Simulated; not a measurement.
# C2H4S2P2, PBE: a self-consistent calculation at fixed positions

Program: an electronic-structure code (development build), plane waves with its own PAW datasets. The cell is a known structure type with other elements put in, then strained and with its atoms displaced. It was generated, and needn't be a real material.

## Input

Lengths are in Å, energies in eV and positions fractional. Keys for the starting density, mixing and convergence are left out.

```yaml
crystal:
  lattice:
    - [6.631095, -0.244006, 0.210585]
    - [-0.149545, 4.216988, 0.07955]
    - [-1.388478, 0.148024, 4.71287]
  atoms:
    - { symbol: C, position: [0.197109, 0.864416, 0.343877] }
    - { symbol: C, position: [0.805562, 0.370551, 0.662389] }
    - { symbol: H, position: [0.139934, 0.602502, 0.285744] }
    - { symbol: H, position: [0.848517, 0.108138, 0.718262] }
    - { symbol: H, position: [0.267411, 0.887662, 0.572295] }
    - { symbol: H, position: [0.732985, 0.380766, 0.416816] }
    - { symbol: S, position: [0.368919, 0.981193, 0.173923] }
    - { symbol: S, position: [0.626899, 0.487594, 0.812508] }
    - { symbol: P, position: [0.014598, 0.014545, 0.267059] }
    - { symbol: P, position: [0.003049, 0.556013, 0.747807] }
kpoints:
  mp_grid: { grid: [3, 4, 4], shift: [0.0, 0.5, 0.5] }
magnetization:
  spin_polarized: false
scf:
  occupations: { method: gaussian, width: 0.0781 }
  lower_state_search: "off"
hamiltonian:
  pseudopotentials: { kind: paw }
  xc: pbe
basis:
  ecutwfc: 420
```

## Result

- Free energy: -3868.1680 eV per cell, -386.8168 eV per atom (its zero depends on the PAW datasets)
- Energy extrapolated to zero smearing: -3868.1563 eV per cell
- Valence electrons: 34
- k-points at the start of the run: 24
- Spin: not polarised

Electrons near each atom are the smooth valence density's integral over a sphere (radii in Å: C 1.06, H 0.66, S 1.32, P 1.39). The spheres may overlap, only waves up to 11 Å⁻¹ are summed, and the values aren't ionic charges.

| Atom | Electrons |
|---|---|
| C 1 | 5.25 |
| C 2 | 4.96 |
| H 3 | 0.74 |
| H 4 | 0.76 |
| H 5 | 0.81 |
| H 6 | 0.74 |
| S 7 | 5.67 |
| S 8 | 5.53 |
| P 9 | 5.57 |
| P 10 | 5.26 |

Long-wave Fourier components of the smooth valence density, as its integral over the cell times exp(-iG·r), in electrons:

| h k l | d, Å | Re | Im |
|---|---|---|---|
| 1 0 0 | 6.412 | 4.11 | -0.48 |
| 0 0 1 | 4.752 | -1.95 | 0.16 |
| 1 0 -1 | 4.376 | 7.03 | -0.04 |
| 0 1 0 | 4.206 | 0.11 | 0.95 |
| 1 -1 0 | 3.616 | -5.86 | -9.23 |
| 1 0 1 | 3.430 | -12.0 | -0.17 |
| 1 1 0 | 3.426 | 5.87 | -7.75 |
| 0 1 1 | 3.216 | 3.14 | -10.5 |
| 2 0 0 | 3.206 | -2.01 | -0.40 |
| 1 -1 -1 | 3.159 | 2.92 | 1.31 |
| 0 1 -1 | 3.086 | -3.11 | 9.72 |
| 2 0 -1 | 3.032 | 1.96 | 0.15 |
| 1 1 -1 | 2.920 | -3.06 | 1.19 |
| 1 -1 1 | 2.660 | 1.36 | 0.65 |

This state isn't known to be the ground state.
